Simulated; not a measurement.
# As2Se6Na2Au2O4, a composed functional: a self-consistent calculation at fixed positions

Program: an electronic-structure code (development build), plane waves with its own PAW datasets. The cell is a stack of two films. It was generated, and needn't be a real material.

## Input

Lengths are in Å, energies in eV and positions fractional. Keys for the starting density, mixing and convergence are left out.

```yaml
crystal:
  lattice:
    - [5.864567, 0.010317, 0.033593]
    - [0.010027, 5.673942, 0.02446]
    - [0.057502, 0.04308, 9.879575]
  atoms:
    - { symbol: As, position: [0.449223, 0.466655, 0.340035] }
    - { symbol: As, position: [0.963556, 0.994227, 0.08412] }
    - { symbol: Se, position: [0.440073, 0.94233, 0.478765] }
    - { symbol: Se, position: [0.222181, 0.478137, 0.076907] }
    - { symbol: Se, position: [0.446163, 0.96754, 0.212135] }
    - { symbol: Se, position: [0.71008, 0.496954, 0.059458] }
    - { symbol: Se, position: [0.944257, 0.207231, 0.36784] }
    - { symbol: Se, position: [0.921938, 0.706098, 0.341432] }
    - { symbol: Na, position: [0.514173, 0.315351, 0.896839] }
    - { symbol: Na, position: [0.603003, 0.848488, 0.681331] }
    - { symbol: Au, position: [0.102852, 0.336917, 0.773419] }
    - { symbol: Au, position: [0.0781, 0.828808, 0.775891] }
    - { symbol: O, position: [0.87878, 0.524657, 0.84569] }
    - { symbol: O, position: [0.291858, 0.070931, 0.739159] }
    - { symbol: O, position: [0.309166, 0.514249, 0.727362] }
    - { symbol: O, position: [0.852216, 0.061539, 0.841007] }
kpoints:
  mp_grid: { grid: [3, 3, 2], shift: [0.5, 0.0, 0.0] }
magnetization:
  spin_polarized: false
scf:
  occupations: { method: cold, width: 0.1513 }
  lower_state_search: "off"
hamiltonian:
  pseudopotentials: { kind: paw }
  xc: { exchange: slater, correlation: lda }
basis:
  ecutwfc: 420
```

## Result

- Free energy: -72714.6416 eV per cell, -4544.6651 eV per atom (its zero depends on the PAW datasets)
- Energy extrapolated to zero smearing: -72714.6427 eV per cell
- Valence electrons: 206
- k-points at the start of the run: 10
- Spin: not polarised

Electrons near each atom are the smooth valence density's integral over a sphere (radii in Å: As 1.40, Se 1.40, Na 1.40, Au 1.40, O 0.95). The spheres may overlap, only waves up to 11 Å⁻¹ are summed, and the values aren't ionic charges.

| Atom | Electrons |
|---|---|
| As 1 | 13.42 |
| As 2 | 13.41 |
| Se 3 | 14.79 |
| Se 4 | 14.73 |
| Se 5 | 14.68 |
| Se 6 | 14.78 |
| Se 7 | 14.64 |
| Se 8 | 14.64 |
| Na 9 | 8.73 |
| Na 10 | 8.52 |
| Au 11 | 19.39 |
| Au 12 | 18.18 |
| O 13 | 5.67 |
| O 14 | 5.73 |
| O 15 | 5.91 |
| O 16 | 5.54 |

Long-wave Fourier components of the smooth valence density, as its integral over the cell times exp(-iG·r), in electrons:

| h k l | d, Å | Re | Im |
|---|---|---|---|
| 0 0 1 | 9.879 | 16.3 | -3.12 |
| 1 0 0 | 5.864 | 15.5 | -14.1 |
| 0 1 0 | 5.674 | -1.08 | -0.18 |
| 1 0 1 | 5.068 | 31.0 | 20.7 |
| 1 0 -1 | 5.017 | -0.75 | -12.9 |
| 0 0 2 | 4.939 | -34.3 | 21.9 |
| 0 1 1 | 4.939 | -18.7 | -9.14 |
| 0 1 -1 | 4.902 | -24.1 | -13.0 |
| 1 1 0 | 4.085 | -6.54 | -0.15 |
| 1 -1 0 | 4.071 | 6.42 | 3.31 |
| 1 0 2 | 3.800 | -25.1 | 34.6 |
| 1 1 1 | 3.794 | 11.1 | 7.36 |
| 1 -1 1 | 3.766 | 12.9 | -9.73 |
| 1 -1 -1 | 3.761 | 17.2 | -9.62 |

This state isn't known to be the ground state.
